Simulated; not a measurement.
# Sm6Sb2O6, PBE: a self-consistent calculation at fixed positions

Program: an electronic-structure code (development build), plane waves with its own PAW datasets. The cell is strained, with displaced atoms. It was generated, and needn't be a real material.

## Input

Lengths are in Å, energies in eV and positions fractional. Keys for the starting density, mixing and convergence are left out.

```yaml
crystal:
  lattice:
    - [-0.033748, 4.061471, 0.011474]
    - [6.640046, -2.087687, -0.091878]
    - [-0.888414, 2.008917, -10.623384]
  atoms:
    - { symbol: Sm, position: [0.125208, 0.799538, 0.564523] }
    - { symbol: Sm, position: [0.879165, 0.198833, 0.443052] }
    - { symbol: Sm, position: [0.350372, 0.887024, 0.203667] }
    - { symbol: Sm, position: [0.663534, 0.111818, 0.783242] }
    - { symbol: Sm, position: [0.874641, 0.643555, 0.899967] }
    - { symbol: Sm, position: [0.124381, 0.353665, 0.104562] }
    - { symbol: Sb, position: [0.361602, 0.440393, 0.678207] }
    - { symbol: Sb, position: [0.601724, 0.540325, 0.318561] }
    - { symbol: O, position: [0.318457, 0.021429, 0.394144] }
    - { symbol: O, position: [0.681073, 0.956248, 0.593831] }
    - { symbol: O, position: [0.323962, 0.688751, 0.015115] }
    - { symbol: O, position: [0.670238, 0.324283, 0.974971] }
    - { symbol: O, position: [0.905701, 0.060861, 0.201685] }
    - { symbol: O, position: [0.079972, 0.942184, 0.797475] }
kpoints:
  mp_grid: { grid: [5, 3, 2], shift: [0.0, 0.0, 0.5] }
magnetization:
  spin_polarized: false
scf:
  occupations: { method: fermi_dirac }
  lower_state_search: "off"
hamiltonian:
  pseudopotentials: { kind: paw }
  xc: pbe
basis:
  ecutwfc: 420
```

## Result

- Free energy: -65836.4107 eV per cell, -4702.6008 eV per atom (its zero depends on the PAW datasets)
- Energy extrapolated to zero smearing: -65834.1822 eV per cell
- Valence electrons: 162
- k-points at the start of the run: 15
- Spin: not polarised

Electrons near each atom are the smooth valence density's integral over a sphere (radii in Å: Sm 1.40, Sb 1.40, O 0.95). The spheres may overlap, only waves up to 11 Å⁻¹ are summed, and the values aren't ionic charges.

| Atom | Electrons |
|---|---|
| Sm 1 | 13.72 |
| Sm 2 | 13.68 |
| Sm 3 | 13.84 |
| Sm 4 | 13.80 |
| Sm 5 | 13.75 |
| Sm 6 | 13.72 |
| Sb 7 | 13.18 |
| Sb 8 | 13.17 |
| O 9 | 5.68 |
| O 10 | 5.71 |
| O 11 | 5.64 |
| O 12 | 5.62 |
| O 13 | 5.65 |
| O 14 | 5.64 |

Long-wave Fourier components of the smooth valence density, as its integral over the cell times exp(-iG·r), in electrons:

| h k l | d, Å | Re | Im |
|---|---|---|---|
| 0 0 1 | 10.639 | -3.00 | 0.51 |
| 0 1 0 | 6.607 | 4.34 | -0.69 |
| 0 1 -1 | 5.795 | -13.6 | 0.73 |
| 0 1 1 | 5.447 | -17.3 | 1.54 |
| 0 0 2 | 5.320 | -7.76 | -2.32 |
| 0 1 -2 | 4.290 | -11.0 | 3.28 |
| 0 1 2 | 4.011 | -7.65 | 0.35 |
| 1 -1 1 | 3.847 | 3.73 | -1.78 |
| 1 -1 0 | 3.827 | -10.1 | 2.31 |
| 1 0 0 | 3.818 | 2.65 | -1.16 |
| 1 0 1 | 3.784 | -5.90 | 2.83 |
| 0 0 3 | 3.546 | -4.79 | 0.97 |
| 1 -1 2 | 3.440 | 14.1 | 0.24 |
| 1 0 -1 | 3.429 | 11.0 | -1.97 |

This state isn't known to be the ground state.
